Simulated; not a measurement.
# K2LiAlF5, PBE: a self-consistent calculation at fixed positions

Program: an electronic-structure code (development build), plane waves with its own PAW datasets. The cell is a crystal's, with a point defect. It was generated, and needn't be a real material.

## Input

Lengths are in Å, energies in eV and positions fractional. Keys for the starting density, mixing and convergence are left out.

```yaml
crystal:
  lattice:
    - [-0.015674, 3.927225, 3.906695]
    - [3.906534, -0.034954, 3.925974]
    - [3.934269, 3.974238, -0.062688]
  atoms:
    - { symbol: K, position: [0.274937, 0.229276, 0.237277] }
    - { symbol: K, position: [0.748084, 0.761482, 0.758981] }
    - { symbol: Li, position: [0.480219, 0.522374, 0.521351] }
    - { symbol: Al, position: [0.982884, 0.995124, 0.999192] }
    - { symbol: F, position: [0.775557, 0.22512, 0.236707] }
    - { symbol: F, position: [0.215711, 0.794062, 0.241694] }
    - { symbol: F, position: [0.213079, 0.798861, 0.741164] }
    - { symbol: F, position: [0.766537, 0.229838, 0.75329] }
    - { symbol: F, position: [0.754467, 0.772276, 0.253782] }
kpoints:
  mp_grid: { grid: [4, 4, 4], shift: [0.5, 0.5, 0.5] }
magnetization:
  spin_polarized: false
scf:
  occupations: { method: fermi_dirac }
  lower_state_search: "off"
hamiltonian:
  pseudopotentials: { kind: paw }
  xc: pbe
basis:
  ecutwfc: 420
```

## Result

- Free energy: -7870.4691 eV per cell, -874.4966 eV per atom (its zero depends on the PAW datasets)
- Energy extrapolated to zero smearing: -7870.4380 eV per cell
- Valence electrons: 59
- k-points at the start of the run: 32
- Spin: not polarised

Electrons near each atom are the smooth valence density's integral over a sphere (radii in Å: K 1.40, Li 1.40, Al 1.40, F 0.96). The spheres may overlap, only waves up to 11 Å⁻¹ are summed, and the values aren't ionic charges.

| Atom | Electrons |
|---|---|
| K 1 | 7.89 |
| K 2 | 7.89 |
| Li 3 | 3.00 |
| Al 4 | 3.95 |
| F 5 | 6.75 |
| F 6 | 6.74 |
| F 7 | 6.77 |
| F 8 | 6.76 |
| F 9 | 6.78 |

Long-wave Fourier components of the smooth valence density, as its integral over the cell times exp(-iG·r), in electrons:

| h k l | d, Å | Re | Im |
|---|---|---|---|
| 0 0 1 | 4.611 | 0.49 | -5.99 |
| 0 1 0 | 4.568 | 6.82 | 6.14 |
| 1 0 0 | 4.539 | 2.64 | 6.41 |
| 1 1 1 | 4.515 | -0.30 | 6.62 |
| 1 0 1 | 3.968 | -3.14 | 0.94 |
| 1 1 0 | 3.947 | 9.04 | 0.87 |
| 0 1 1 | 3.928 | -2.90 | -2.70 |
| 0 1 -1 | 2.828 | 6.24 | 0.18 |
| 1 0 -1 | 2.800 | 6.08 | 0.46 |
| 1 1 2 | 2.795 | -4.59 | -2.97 |
| 1 -1 0 | 2.787 | -2.87 | -2.21 |
| 2 1 1 | 2.770 | 6.12 | 0.30 |
| 1 2 1 | 2.769 | 6.28 | 0.84 |
| 1 0 2 | 2.407 | -6.07 | -4.92 |

This state isn't known to be the ground state.
